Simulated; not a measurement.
# Be4W4N4, a composed functional: a self-consistent calculation at fixed positions

Program: an electronic-structure code (development build), plane waves with its own PAW datasets. The cell is a known structure type with other elements put in, then strained and with its atoms displaced. It was generated, and needn't be a real material.

## Input

Lengths are in Å, energies in eV and positions fractional. Keys for the starting density, mixing and convergence are left out.

```yaml
crystal:
  lattice:
    - [5.018932, -0.014354, 0.191798]
    - [-0.015049, 4.892065, -0.18623]
    - [1.547194, -0.190182, 5.216096]
  atoms:
    - { symbol: Be, position: [0.685922, 0.394701, 0.406549] }
    - { symbol: Be, position: [0.800107, 0.890459, 0.102674] }
    - { symbol: Be, position: [0.323245, 0.603163, 0.611494] }
    - { symbol: Be, position: [0.189635, 0.105964, 0.889647] }
    - { symbol: W, position: [0.229751, 0.530017, 0.076598] }
    - { symbol: W, position: [0.266122, 0.039399, 0.413346] }
    - { symbol: W, position: [0.739912, 0.449125, 0.908554] }
    - { symbol: W, position: [0.748199, 0.962582, 0.582871] }
    - { symbol: "N", position: [0.950731, 0.189245, 0.198191] }
    - { symbol: "N", position: [0.560368, 0.695484, 0.291715] }
    - { symbol: "N", position: [0.036316, 0.795091, 0.801856] }
    - { symbol: "N", position: [0.448798, 0.305998, 0.708155] }
kpoints:
  mp_grid: { grid: [4, 4, 4], shift: [0.0, 0.0, 0.0] }
magnetization:
  spin_polarized: false
scf:
  occupations: { method: tetrahedron }
  lower_state_search: "off"
hamiltonian:
  pseudopotentials: { kind: paw }
  xc:
    exchange: { pbe: { weight: 1.0, kappa: 0.822, mu: 0.1364 } }
    correlation: lyp
basis:
  ecutwfc: 420
```

## Result

- Free energy: -42868.7963 eV per cell, -3572.3997 eV per atom (its zero depends on the PAW datasets)
- Valence electrons: 84
- k-points at the start of the run: 36
- Spin: not polarised

Electrons near each atom are the smooth valence density's integral over a sphere (radii in Å: Be 1.31, W 1.40, N 1.02). The spheres may overlap, only waves up to 11 Å⁻¹ are summed, and the values aren't ionic charges.

| Atom | Electrons |
|---|---|
| Be 1 | 3.17 |
| Be 2 | 3.52 |
| Be 3 | 3.13 |
| Be 4 | 3.34 |
| W 5 | 12.72 |
| W 6 | 12.58 |
| W 7 | 12.69 |
| W 8 | 12.63 |
| N 9 | 5.04 |
| N 10 | 5.06 |
| N 11 | 5.03 |
| N 12 | 5.16 |

Long-wave Fourier components of the smooth valence density, as its integral over the cell times exp(-iG·r), in electrons:

| h k l | d, Å | Re | Im |
|---|---|---|---|
| 0 0 1 | 5.143 | 0.56 | 0.82 |
| 0 1 0 | 4.882 | -0.03 | -1.34 |
| 1 0 0 | 4.757 | -0.44 | 0.73 |
| 1 0 1 | 4.235 | -5.59 | -1.05 |
| 0 1 -1 | 3.679 | -26.5 | 0.42 |
| 1 1 0 | 3.436 | 3.87 | 1.17 |
| 0 1 1 | 3.417 | -24.5 | -1.74 |
| 1 -1 0 | 3.379 | 4.58 | -0.28 |
| 1 -1 1 | 3.274 | 5.07 | 0.57 |
| 1 1 1 | 3.129 | -4.90 | 2.32 |
| 1 0 -1 | 3.039 | 15.2 | -0.12 |
| 1 1 -1 | 2.645 | 15.9 | -0.68 |
| 1 0 2 | 2.645 | 0.35 | -2.31 |
| 0 0 2 | 2.571 | 2.50 | 0.68 |

This state isn't known to be the ground state.
